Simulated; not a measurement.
# NbHgSe4Al, a composed functional: a self-consistent calculation at fixed positions

Program: an electronic-structure code (development build), plane waves with its own PAW datasets. The cell is a crystal's, with a point defect. It was generated, and needn't be a real material.

## Input

Lengths are in Å, energies in eV and positions fractional. Keys for the starting density, mixing and convergence are left out.

```yaml
crystal:
  lattice:
    - [-0.136946, 5.508673, 0.075544]
    - [5.770255, -0.136946, 0.108986]
    - [2.714122, 2.614793, -5.37799]
  atoms:
    - { symbol: Nb, position: [0.760511, 0.263534, 0.488043] }
    - { symbol: Hg, position: [0.966094, 0.014203, 0.965342] }
    - { symbol: Se, position: [0.392965, 0.400351, 0.73331] }
    - { symbol: Se, position: [0.558734, 0.069178, 0.312328] }
    - { symbol: Se, position: [0.88431, 0.849857, 0.769914] }
    - { symbol: Se, position: [0.132408, 0.58264, 0.242724] }
    - { symbol: Al, position: [0.519685, 0.498834, 0.979873] }
kpoints:
  mp_grid: { grid: [4, 4, 4], shift: [0.0, 0.0, 0.0] }
magnetization:
  spin_polarized: false
scf:
  occupations: { method: fermi_dirac }
  lower_state_search: "off"
hamiltonian:
  pseudopotentials: { kind: paw }
  xc: { exchange: { rpw86: 0.81, rpbe: 0.19 }, correlation: lyp }
basis:
  ecutwfc: 420
```

## Result

- Free energy: -40986.8412 eV per cell, -5855.2630 eV per atom (its zero depends on the PAW datasets)
- Energy extrapolated to zero smearing: -40986.7654 eV per cell
- Valence electrons: 100
- k-points at the start of the run: 36
- Spin: not polarised

Electrons near each atom are the smooth valence density's integral over a sphere (radii in Å: Nb 1.40, Hg 1.40, Se 1.40, Al 1.40). The spheres may overlap, only waves up to 11 Å⁻¹ are summed, and the values aren't ionic charges.

| Atom | Electrons |
|---|---|
| Nb 1 | 11.61 |
| Hg 2 | 19.11 |
| Se 3 | 15.30 |
| Se 4 | 15.15 |
| Se 5 | 15.93 |
| Se 6 | 15.36 |
| Al 7 | 2.41 |

Long-wave Fourier components of the smooth valence density, as its integral over the cell times exp(-iG·r), in electrons:

| h k l | d, Å | Re | Im |
|---|---|---|---|
| 0 0 1 | 5.466 | 3.52 | 3.96 |
| 0 1 0 | 5.180 | 11.6 | -7.43 |
| 0 1 1 | 5.018 | 10.2 | 13.9 |
| 1 0 0 | 4.971 | 11.2 | 8.91 |
| 1 0 1 | 4.860 | 15.0 | -1.25 |
| 1 -1 0 | 4.081 | 7.04 | 5.16 |
| 1 1 1 | 3.885 | 5.27 | 15.9 |
| 1 -1 1 | 3.280 | 28.6 | 51.8 |
| 1 -1 -1 | 3.260 | 20.6 | -43.6 |
| 1 1 0 | 3.237 | 12.5 | 42.5 |
| 0 1 -1 | 3.135 | 11.7 | 9.25 |
| 1 1 2 | 3.100 | 19.3 | -37.2 |
| 1 0 -1 | 3.078 | 22.3 | -8.75 |
| 0 1 2 | 3.027 | 16.9 | 4.17 |

This state isn't known to be the ground state.
